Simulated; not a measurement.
# O3NdCr, PBE +U with spin-orbit coupling: a self-consistent calculation at fixed positions

Program: an electronic-structure code (development build), plane waves with its own PAW datasets. The cell matches entry 4124864 of the Crystallography Open Database, at 0.986 times its volume per atom.

## Input

Lengths are in Å, energies in eV and positions fractional. Keys for the starting density, mixing and convergence are left out.

```yaml
crystal:
  lattice:
    - [3.8711456, 0.0, 0.0]
    - [0.0, 3.8711456, 0.0]
    - [0.0, 0.0, 3.8711456]
  atoms:
    - { symbol: O, position: [0.5, 0.5, 0.0] }
    - { symbol: O, position: [0.0, 0.5, 0.5] }
    - { symbol: O, position: [0.5, 0.0, 0.5] }
    - { symbol: Nd, position: [0.0, 0.0, 0.0], spin: 3, spin_axis: [0.19007, -0.17307, -0.9664] }
    - { symbol: Cr, position: [0.5, 0.5, 0.5], spin: 3, spin_axis: [0.38246, 0.04526, -0.92286] }
kpoints:
  mp_grid: { grid: [5, 5, 5], shift: [0.5, 0.5, 0.5] }
magnetization:
  noncollinear: true
  spin_orbit: true
scf:
  occupations: { method: fermi_dirac, width: 0.0138 }
hamiltonian:
  pseudopotentials: { kind: paw_fr }
  xc: pbe
  hubbard:
    projectors: all-electron-ortho-atomic
    sites:
      - { species: Cr, l: d, u_eff: 1.82 }
      - { species: Nd, l: f, u_eff: 4.14 }
basis:
  ecutwfc: 420
```

## Result

- Free energy: -12422.2247 eV per cell, -2484.4449 eV per atom (its zero depends on the PAW datasets)
- Energy extrapolated to zero smearing: -12422.2247 eV per cell
- Valence electrons: 46
- k-points at the start of the run: 63
- Spin: spinor wavefunctions
- Total spin moment of the cell: about (2.6, -1.8, -4.9) μB

Electrons near each atom are the smooth valence density's integral over a sphere (radii in Å: O 0.95, Nd 1.40, Cr 1.40). The spheres may overlap, only waves up to 11 Å⁻¹ are summed, and the values aren't ionic charges. The spin moments are the program's own, under a smooth weight round each atom that overlaps its neighbours', so an atom can show some of a neighbour's spin and they needn't add up to the total.

| Atom | Electrons | Spin moment (x, y, z), μB |
|---|---|---|
| O 1 | 5.74 | 0.14, -0.09, -0.26 |
| O 2 | 5.74 | 0.14, -0.09, -0.26 |
| O 3 | 5.74 | 0.14, -0.09, -0.26 |
| Nd 4 | 11.29 | 1.25, -0.84, -2.31 |
| Cr 5 | 14.57 | 1.12, -0.72, -2.11 |

Eigenvalues of the Hubbard occupation matrices (spin and orbital together):

- Nd 4 4f: 0.00 0.00 0.00 0.00 0.01 0.01 0.01 0.01 0.03 0.03 0.04 1.00 1.00 1.00
- Cr 5 3d: 0.11 0.11 0.11 0.26 0.26 0.31 0.31 0.98 0.98 0.98

Long-wave Fourier components of the smooth valence density, as the integral over the cell of the density times exp(-iG·r), in electrons:

| h k l | d, Å | Re | Im |
|---|---|---|---|
| 0 0 1 | 3.871 | -7.35 | 0.00 |
| 0 1 0 | 3.871 | -7.35 | 0.00 |
| 1 0 0 | 3.871 | -7.35 | 0.00 |
| 0 1 1 | 2.737 | 10.2 | 0.00 |
| 0 1 -1 | 2.737 | 10.2 | 0.00 |
| 1 0 1 | 2.737 | 10.2 | 0.00 |
| 1 0 -1 | 2.737 | 10.2 | 0.00 |
| 1 1 0 | 2.737 | 10.2 | 0.00 |
| 1 -1 0 | 2.737 | 10.2 | 0.00 |
| 1 1 1 | 2.235 | 7.17 | 0.00 |
| 1 1 -1 | 2.235 | 7.17 | 0.00 |
| 1 -1 1 | 2.235 | 7.17 | 0.00 |
| 1 -1 -1 | 2.235 | 7.17 | 0.00 |
| 0 0 2 | 1.936 | 17.9 | 0.00 |

This state isn't known to be the ground state. An open f shell has many self-consistent states, and a run often ends in a higher one.
